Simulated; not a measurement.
# Li2Bi2, PBE: a self-consistent calculation at fixed positions

Program: an electronic-structure code (development build), plane waves with its own PAW datasets. The cell is a known structure type with other elements put in, at an estimated volume. It was generated, and needn't be a real material.

## Input

Lengths are in Å, energies in eV and positions fractional. Keys for the starting density, mixing and convergence are left out.

```yaml
crystal:
  lattice:
    - [9.316405, 0.0, 0.0]
    - [0.0, 6.334492, 0.0]
    - [0.0, 0.0, 5.402437]
  atoms:
    - { symbol: Li, position: [0.0, 0.5, 0.683] }
    - { symbol: Li, position: [0.5, 0.0, 0.317] }
    - { symbol: Bi, position: [0.0, 0.0, 0.068] }
    - { symbol: Bi, position: [0.5, 0.5, 0.932] }
kpoints:
  mp_grid: { grid: [2, 3, 4], shift: [0.0, 0.5, 0.5] }
magnetization:
  spin_polarized: false
scf:
  occupations: { method: fermi_dirac }
  lower_state_search: "off"
hamiltonian:
  pseudopotentials: { kind: paw }
  xc: pbe
basis:
  ecutwfc: 420
```

## Result

- Free energy: -25197.8402 eV per cell, -6299.4600 eV per atom (its zero depends on the PAW datasets)
- Energy extrapolated to zero smearing: -25197.6903 eV per cell
- Valence electrons: 36
- k-points at the start of the run: 8
- Spin: not polarised

Electrons near each atom are the smooth valence density's integral over a sphere (radii in Å: Li 1.40, Bi 1.40). The spheres may overlap, only waves up to 11 Å⁻¹ are summed, and the values aren't ionic charges.

| Atom | Electrons |
|---|---|
| Li 1 | 2.12 |
| Li 2 | 2.12 |
| Bi 3 | 12.65 |
| Bi 4 | 12.65 |

Long-wave Fourier components of the smooth valence density, as its integral over the cell times exp(-iG·r), in electrons:

| h k l | d, Å | Re | Im |
|---|---|---|---|
| 0 0 1 | 5.402 | 20.3 | 0.00 |
| 1 1 0 | 5.238 | 19.3 | 0.00 |
| 1 -1 0 | 5.238 | 19.3 | 0.00 |
| 1 0 1 | 4.673 | 0.00 | -5.42 |
| 1 0 -1 | 4.673 | 0.00 | 5.42 |
| 2 0 0 | 4.658 | 26.5 | 0.00 |
| 0 1 1 | 4.111 | 0.00 | -12.0 |
| 0 1 -1 | 4.111 | 0.00 | 12.0 |
| 1 1 1 | 3.761 | 18.9 | 0.00 |
| 1 1 -1 | 3.761 | 18.9 | 0.00 |
| 1 -1 1 | 3.761 | 18.9 | 0.00 |
| 1 -1 -1 | 3.761 | 18.9 | 0.00 |
| 2 0 1 | 3.528 | 15.3 | 0.00 |
| 2 0 -1 | 3.528 | 15.3 | 0.00 |

This state isn't known to be the ground state.
